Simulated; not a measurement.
# Nb2MnBa3O8, a composed functional: a self-consistent calculation at fixed positions

Program: an electronic-structure code (development build), plane waves with its own PAW datasets. The cell is a crystal's, with a point defect. It was generated, and needn't be a real material.

## Input

Lengths are in Å, energies in eV and positions fractional. Keys for the starting density, mixing and convergence are left out.

```yaml
crystal:
  lattice:
    - [2.879965, 5.03416, 0.198102]
    - [-2.906348, 5.049398, 0.054202]
    - [0.176857, 0.179029, 7.496754]
  atoms:
    - { symbol: Nb, position: [0.312218, 0.336765, 0.204839] }
    - { symbol: Nb, position: [0.672592, 0.636465, 0.823962] }
    - { symbol: Mn, position: [0.005557, 0.016679, 0.499375] }
    - { symbol: Ba, position: [0.98055, 0.018655, 0.010882] }
    - { symbol: Ba, position: [0.312549, 0.343231, 0.666466] }
    - { symbol: Ba, position: [0.644061, 0.695007, 0.326515] }
    - { symbol: O, position: [0.505191, 0.488101, 0.000163] }
    - { symbol: O, position: [0.005139, 0.488755, 0.997401] }
    - { symbol: O, position: [0.486411, 0.992317, 0.976188] }
    - { symbol: O, position: [0.174327, 0.173851, 0.323783] }
    - { symbol: O, position: [0.625324, 0.179633, 0.326755] }
    - { symbol: O, position: [0.344844, 0.786902, 0.657627] }
    - { symbol: O, position: [0.837619, 0.812231, 0.666318] }
    - { symbol: O, position: [0.803903, 0.347173, 0.66948] }
kpoints:
  mp_grid: { grid: [4, 4, 3], shift: [0.0, 0.5, 0.0] }
magnetization:
  spin_polarized: false
scf:
  occupations: { method: fermi_dirac, width: 0.0202 }
  lower_state_search: "off"
hamiltonian:
  pseudopotentials: { kind: paw }
  xc:
    exchange: { pbe: { weight: 1.0, kappa: 0.919, mu: 0.1194 } }
    correlation: lda
basis:
  ecutwfc: 420
```

## Result

- Free energy: -35239.1247 eV per cell, -2517.0803 eV per atom (its zero depends on the PAW datasets)
- Energy extrapolated to zero smearing: -35239.1138 eV per cell
- Valence electrons: 119
- k-points at the start of the run: 24
- Spin: not polarised

Electrons near each atom are the smooth valence density's integral over a sphere (radii in Å: Nb 1.40, Mn 1.40, Ba 1.40, O 0.95). The spheres may overlap, only waves up to 11 Å⁻¹ are summed, and the values aren't ionic charges.

| Atom | Electrons |
|---|---|
| Nb 1 | 12.14 |
| Nb 2 | 11.85 |
| Mn 3 | 14.31 |
| Ba 4 | 7.38 |
| Ba 5 | 7.41 |
| Ba 6 | 7.40 |
| O 7 | 5.70 |
| O 8 | 5.65 |
| O 9 | 5.64 |
| O 10 | 5.86 |
| O 11 | 5.72 |
| O 12 | 5.63 |
| O 13 | 5.64 |
| O 14 | 5.75 |

Long-wave Fourier components of the smooth valence density, as its integral over the cell times exp(-iG·r), in electrons:

| h k l | d, Å | Re | Im |
|---|---|---|---|
| 0 0 1 | 7.483 | -2.19 | 4.13 |
| 1 1 0 | 5.037 | -0.34 | -7.06 |
| 0 1 0 | 5.029 | 1.53 | -6.62 |
| 1 0 0 | 4.999 | -0.77 | 2.81 |
| 1 0 1 | 4.291 | -24.1 | 2.76 |
| 1 1 1 | 4.277 | -2.95 | 5.74 |
| 0 1 -1 | 4.209 | 2.08 | 7.31 |
| 0 1 1 | 4.140 | -33.4 | -3.53 |
| 1 1 -1 | 4.087 | -23.2 | -3.98 |
| 1 0 -1 | 4.035 | -0.23 | -1.61 |
| 0 0 2 | 3.742 | 1.36 | -2.20 |
| 1 0 2 | 3.096 | 6.34 | -5.93 |
| 1 1 2 | 3.077 | 25.6 | -6.56 |
| 0 1 -2 | 3.028 | 15.5 | -0.56 |

This state isn't known to be the ground state.
